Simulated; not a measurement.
# Li3, PBE: a self-consistent calculation at fixed positions

Program: an electronic-structure code (development build), plane waves with its own PAW datasets. The cell is a crystal's, with a point defect. It was generated, and needn't be a real material.

## Input

Lengths are in Å, energies in eV and positions fractional. Keys for the starting density, mixing and convergence are left out.

```yaml
crystal:
  lattice:
    - [0.075303, 3.147108, 3.180997]
    - [3.272261, 0.003337, 3.252962]
    - [3.248692, 3.195506, 0.026906]
  atoms:
    - { symbol: Li, position: [0.257114, 0.25945, 0.267721] }
    - { symbol: Li, position: [0.764677, 0.754615, 0.776335] }
    - { symbol: Li, position: [0.498419, 0.501683, 0.491637] }
kpoints:
  mp_grid: { grid: [5, 5, 5], shift: [0.0, 0.0, 0.5] }
magnetization:
  spin_polarized: false
scf:
  occupations: { method: cold, width: 0.0162 }
  lower_state_search: "off"
hamiltonian:
  pseudopotentials: { kind: paw }
  xc: pbe
basis:
  ecutwfc: 420
```

## Result

- Free energy: -613.2746 eV per cell, -204.4249 eV per atom (its zero depends on the PAW datasets)
- Energy extrapolated to zero smearing: -613.2745 eV per cell
- Valence electrons: 9
- k-points at the start of the run: 63
- Spin: not polarised

Electrons near each atom are the smooth valence density's integral over a sphere (radii in Å: Li 1.40). The spheres may overlap, only waves up to 11 Å⁻¹ are summed, and the values aren't ionic charges.

| Atom | Electrons |
|---|---|
| Li 1 | 2.48 |
| Li 2 | 2.48 |
| Li 3 | 2.55 |

Long-wave Fourier components of the smooth valence density, as its integral over the cell times exp(-iG·r), in electrons:

| h k l | d, Å | Re | Im |
|---|---|---|---|
| 1 1 1 | 3.733 | -2.11 | -0.08 |
| 0 1 0 | 3.728 | -2.03 | 0.02 |
| 0 0 1 | 3.692 | -1.84 | -0.13 |
| 1 0 0 | 3.618 | -1.81 | -0.03 |
| 0 1 1 | 3.221 | -1.76 | 0.74 |
| 1 1 0 | 3.202 | -1.79 | 0.41 |
| 1 0 1 | 3.169 | -1.71 | 0.84 |
| 1 2 1 | 2.307 | 4.64 | -0.86 |
| 1 1 2 | 2.278 | 4.50 | -1.04 |
| 0 1 -1 | 2.269 | 4.73 | 0.20 |
| 1 -1 0 | 2.241 | 4.72 | -0.04 |
| 1 0 -1 | 2.237 | 4.70 | 0.15 |
| 2 1 1 | 2.236 | 4.55 | -0.89 |
| 1 2 2 | 1.962 | -1.34 | -0.20 |

This state isn't known to be the ground state.
